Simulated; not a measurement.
# S4Rb2Pd3, r2SCAN: a self-consistent calculation at fixed positions

Program: an electronic-structure code (development build), plane waves with its own PAW datasets. The cell is a known structure type with other elements put in, then strained and with its atoms displaced. It was generated, and needn't be a real material.

## Input

Lengths are in Å, energies in eV and positions fractional. Keys for the starting density, mixing and convergence are left out.

```yaml
crystal:
  lattice:
    - [3.085634, 0.010809, 5.224468]
    - [3.094369, -6.89007, -0.018712]
    - [3.082749, -0.01992, -5.22131]
  atoms:
    - { symbol: S, position: [0.561981, 0.20491, 0.264863] }
    - { symbol: S, position: [0.219568, 0.205994, 0.550747] }
    - { symbol: S, position: [0.412336, 0.788837, 0.749432] }
    - { symbol: S, position: [0.761144, 0.782242, 0.441918] }
    - { symbol: Rb, position: [0.165829, 0.663301, 0.196529] }
    - { symbol: Rb, position: [0.809524, 0.336757, 0.793485] }
    - { symbol: Pd, position: [0.500654, 0.995284, 0.489499] }
    - { symbol: Pd, position: [0.989745, 0.992806, 0.510971] }
    - { symbol: Pd, position: [0.481566, 0.988411, 0.003698] }
kpoints:
  mp_grid: { grid: [4, 3, 4], shift: [0.0, 0.0, 0.0] }
magnetization:
  spin_polarized: false
scf:
  occupations: { method: tetrahedron }
  lower_state_search: "off"
hamiltonian:
  pseudopotentials: { kind: paw }
  xc: r2scan
basis:
  ecutwfc: 500
```

## Result

- Free energy: -31143.0349 eV per cell, -3460.3372 eV per atom (its zero depends on the PAW datasets)
- Valence electrons: 96
- k-points at the start of the run: 26
- Spin: not polarised

Electrons near each atom are the smooth valence density's integral over a sphere (radii in Å: S 1.32, Rb 1.40, Pd 1.40). The spheres may overlap, only waves up to 11 Å⁻¹ are summed, and the values aren't ionic charges.

| Atom | Electrons |
|---|---|
| S 1 | 5.76 |
| S 2 | 5.53 |
| S 3 | 5.61 |
| S 4 | 5.69 |
| Rb 5 | 7.45 |
| Rb 6 | 7.45 |
| Pd 7 | 18.03 |
| Pd 8 | 17.80 |
| Pd 9 | 17.55 |

Long-wave Fourier components of the smooth valence density, as the integral over the cell of the density times exp(-iG·r), in electrons:

| h k l | d, Å | Re | Im |
|---|---|---|---|
| 0 1 0 | 6.885 | 46.7 | 2.56 |
| 1 0 -1 | 5.223 | -10.1 | -5.30 |
| 0 1 1 | 4.963 | -14.4 | 0.21 |
| 1 0 0 | 4.958 | -16.3 | -0.86 |
| 1 1 0 | 4.956 | -14.5 | -1.66 |
| 0 0 1 | 4.945 | -20.1 | -0.36 |
| 1 -1 -1 | 4.173 | -20.1 | -3.17 |
| 1 1 -1 | 4.149 | -22.5 | -7.07 |
| 0 2 1 | 3.482 | -19.0 | 0.03 |
| 1 -1 0 | 3.474 | -20.3 | -0.72 |
| 1 2 0 | 3.473 | -19.5 | -2.50 |
| 0 1 -1 | 3.463 | -19.6 | 0.92 |
| 0 2 0 | 3.443 | 22.4 | 3.15 |
| 1 1 1 | 3.084 | 7.16 | 0.49 |

This state isn't known to be the ground state.
